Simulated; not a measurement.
# NiBr2, a composed functional: a self-consistent calculation at fixed positions

Program: an electronic-structure code (development build), plane waves with its own PAW datasets. The cell is strained, with displaced atoms. It was generated, and needn't be a real material.

## Input

Lengths are in Å, energies in eV and positions fractional. Keys for the starting density, mixing and convergence are left out.

```yaml
crystal:
  lattice:
    - [3.682435, -0.048185, 0.001213]
    - [-1.882947, 3.290056, -0.000273]
    - [-1.853136, 1.113378, 6.229427]
  atoms:
    - { symbol: Ni, position: [0.996617, 0.959543, 0.004139] }
    - { symbol: Br, position: [0.245165, 0.722608, 0.78504] }
    - { symbol: Br, position: [0.741955, 0.233905, 0.235864] }
kpoints:
  mp_grid: { grid: [6, 6, 3], shift: [0.5, 0.0, 0.5] }
magnetization:
  spin_polarized: false
scf:
  occupations: { method: gaussian, width: 0.0202 }
  lower_state_search: "off"
hamiltonian:
  pseudopotentials: { kind: paw }
  xc: { exchange: r2scan, correlation: pbesol }
basis:
  ecutwfc: 500
```

## Result

- Free energy: -11448.7650 eV per cell, -3816.2550 eV per atom (its zero depends on the PAW datasets)
- Energy extrapolated to zero smearing: -11448.7641 eV per cell
- Valence electrons: 32
- k-points at the start of the run: 54
- Spin: not polarised

Electrons near each atom are the smooth valence density's integral over a sphere (radii in Å: Ni 1.38, Br 1.40). The spheres may overlap, only waves up to 11 Å⁻¹ are summed, and the values aren't ionic charges.

| Atom | Electrons |
|---|---|
| Ni 1 | 17.27 |
| Br 2 | 6.12 |
| Br 3 | 6.10 |

Long-wave Fourier components of the smooth valence density, as the integral over the cell of the density times exp(-iG·r), in electrons:

| h k l | d, Å | Re | Im |
|---|---|---|---|
| 0 0 1 | 6.230 | 18.3 | -0.56 |
| 0 1 0 | 3.216 | 13.3 | 3.48 |
| 1 -1 -1 | 3.195 | 12.9 | -2.84 |
| 1 0 0 | 3.128 | 13.7 | 0.29 |
| 0 0 2 | 3.115 | 8.09 | 0.04 |
| 0 1 1 | 3.083 | 7.43 | 2.70 |
| 1 -1 0 | 3.064 | 7.41 | -2.60 |
| 1 0 -1 | 3.003 | 7.92 | 0.03 |
| 0 1 -1 | 2.676 | 16.5 | 4.41 |
| 1 -1 -2 | 2.664 | 16.8 | -2.17 |
| 1 0 1 | 2.625 | 16.9 | -0.16 |
| 0 1 2 | 2.459 | 10.9 | 2.46 |
| 1 -1 1 | 2.450 | 11.0 | -3.01 |
| 1 0 -2 | 2.418 | 11.0 | 0.70 |

This state isn't known to be the ground state. Spin polarisation was switched off, and a magnetic state may lie much lower.
